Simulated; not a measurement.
# Bi3AsO8, PBE: a self-consistent calculation at fixed positions

Program: an electronic-structure code (development build), plane waves with its own PAW datasets. The cell is a crystal's, with a point defect. It was generated, and needn't be a real material.

## Input

Lengths are in Å, energies in eV and positions fractional. Keys for the starting density, mixing and convergence are left out.

```yaml
crystal:
  lattice:
    - [0.001386, 4.835085, 0.000468]
    - [5.833419, -2.415868, 0.00278]
    - [1.606407, -2.2e-05, -5.002594]
  atoms:
    - { symbol: Bi, position: [0.496966, 0.496815, 0.004939] }
    - { symbol: Bi, position: [0.017991, 0.507368, 0.507287] }
    - { symbol: Bi, position: [0.268849, 0.011223, 0.757816] }
    - { symbol: As, position: [0.722668, 0.996699, 0.233486] }
    - { symbol: O, position: [0.231671, 0.371438, 0.33255] }
    - { symbol: O, position: [0.862896, 0.633901, 0.154329] }
    - { symbol: O, position: [0.774421, 0.640348, 0.661931] }
    - { symbol: O, position: [0.093765, 0.347438, 0.856848] }
    - { symbol: O, position: [0.517939, 0.201221, 0.029053] }
    - { symbol: O, position: [0.33463, 0.815995, 0.491164] }
    - { symbol: O, position: [0.493351, 0.81146, 0.984017] }
    - { symbol: O, position: [0.680946, 0.201154, 0.523221] }
kpoints:
  mp_grid: { grid: [4, 3, 4], shift: [0.0, 0.0, 0.0] }
magnetization:
  spin_polarized: false
scf:
  occupations: { method: tetrahedron }
  lower_state_search: "off"
hamiltonian:
  pseudopotentials: { kind: paw }
  xc: pbe
basis:
  ecutwfc: 420
```

## Result

- Free energy: -46571.3437 eV per cell, -3880.9453 eV per atom (its zero depends on the PAW datasets)
- Valence electrons: 108
- k-points at the start of the run: 26
- Spin: not polarised

Electrons near each atom are the smooth valence density's integral over a sphere (radii in Å: Bi 1.40, As 1.40, O 0.95). The spheres may overlap, only waves up to 11 Å⁻¹ are summed, and the values aren't ionic charges.

| Atom | Electrons |
|---|---|
| Bi 1 | 14.03 |
| Bi 2 | 13.91 |
| Bi 3 | 12.97 |
| As 4 | 13.86 |
| O 5 | 5.88 |
| O 6 | 5.82 |
| O 7 | 5.81 |
| O 8 | 5.80 |
| O 9 | 5.87 |
| O 10 | 5.80 |
| O 11 | 5.83 |
| O 12 | 5.80 |

Long-wave Fourier components of the smooth valence density, as its integral over the cell times exp(-iG·r), in electrons:

| h k l | d, Å | Re | Im |
|---|---|---|---|
| 0 1 0 | 5.556 | -5.61 | -0.77 |
| 0 0 1 | 5.003 | 2.66 | -1.13 |
| 0 1 1 | 4.455 | 1.66 | -1.76 |
| 1 0 0 | 4.434 | -9.36 | 1.54 |
| 1 -1 0 | 4.433 | -9.52 | 1.89 |
| 1 0 1 | 3.539 | -3.92 | 4.28 |
| 1 -1 -1 | 3.539 | 3.47 | 0.79 |
| 0 1 -1 | 3.256 | 0.76 | 0.01 |
| 1 0 -1 | 3.135 | -32.0 | -0.50 |
| 1 -1 1 | 3.134 | 34.2 | 0.17 |
| 1 1 0 | 2.941 | -15.6 | 1.81 |
| 1 -2 0 | 2.939 | -12.9 | 1.45 |
| 1 1 1 | 2.856 | 27.5 | -0.26 |
| 1 -2 -1 | 2.854 | -27.1 | -0.62 |

This state isn't known to be the ground state.
